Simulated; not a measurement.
# H2Si2Ga2Ca2, a composed functional: a self-consistent calculation at fixed positions

Program: an electronic-structure code (development build), plane waves with its own PAW datasets. The cell is disordered. It was generated, and needn't be a real material.

## Input

Lengths are in Å, energies in eV and positions fractional. Keys for the starting density, mixing and convergence are left out.

```yaml
crystal:
  lattice:
    - [5.448912, -0.284556, 0.529373]
    - [0.624886, 4.980876, -0.69895]
    - [0.493983, -0.215173, 5.841494]
  atoms:
    - { symbol: H, position: [0.280248, 0.768166, 0.466791] }
    - { symbol: H, position: [0.834338, 0.365078, 0.318198] }
    - { symbol: Si, position: [0.525354, 0.381709, 0.582013] }
    - { symbol: Si, position: [0.071669, 0.123498, 0.51434] }
    - { symbol: Ga, position: [0.477061, 0.907683, 0.732027] }
    - { symbol: Ga, position: [0.068133, 0.618807, 0.746137] }
    - { symbol: Ca, position: [0.718686, 0.893439, 0.209453] }
    - { symbol: Ca, position: [0.311674, 0.403748, 0.124989] }
kpoints:
  mp_grid: { grid: [4, 4, 3], shift: [0.5, 0.0, 0.0] }
magnetization:
  spin_polarized: false
scf:
  occupations: { method: fermi_dirac }
  lower_state_search: "off"
hamiltonian:
  pseudopotentials: { kind: paw }
  xc: { exchange: slater, correlation: pbe }
basis:
  ecutwfc: 420
```

## Result

- Free energy: -12065.7943 eV per cell, -1508.2243 eV per atom (its zero depends on the PAW datasets)
- Energy extrapolated to zero smearing: -12065.7280 eV per cell
- Valence electrons: 56
- k-points at the start of the run: 24
- Spin: not polarised

Electrons near each atom are the smooth valence density's integral over a sphere (radii in Å: H 0.66, Si 1.40, Ga 1.40, Ca 1.40). The spheres may overlap, only waves up to 11 Å⁻¹ are summed, and the values aren't ionic charges.

| Atom | Electrons |
|---|---|
| H 1 | 0.54 |
| H 2 | 0.51 |
| Si 3 | 3.08 |
| Si 4 | 2.96 |
| Ga 5 | 11.93 |
| Ga 6 | 11.91 |
| Ca 7 | 8.43 |
| Ca 8 | 8.46 |

Long-wave Fourier components of the smooth valence density, as its integral over the cell times exp(-iG·r), in electrons:

| h k l | d, Å | Re | Im |
|---|---|---|---|
| 0 0 1 | 5.678 | -0.26 | 10.1 |
| 1 0 0 | 5.369 | -5.39 | -6.75 |
| 0 1 0 | 4.980 | 0.38 | 10.8 |
| 1 0 1 | 4.345 | 7.02 | -0.32 |
| 0 1 -1 | 4.123 | 7.59 | -0.04 |
| 1 1 0 | 3.828 | -15.1 | 11.9 |
| 1 0 -1 | 3.570 | -8.77 | -2.67 |
| 1 -1 0 | 3.497 | -9.12 | 9.25 |
| 0 1 1 | 3.453 | -13.6 | -1.09 |
| 1 -1 1 | 3.379 | 11.3 | -19.0 |
| 1 1 1 | 3.178 | 1.33 | 1.20 |
| 1 1 -1 | 3.170 | -7.38 | 11.5 |
| 0 0 2 | 2.839 | -20.5 | -10.1 |
| 1 0 2 | 2.739 | -1.51 | 3.87 |

This state isn't known to be the ground state.
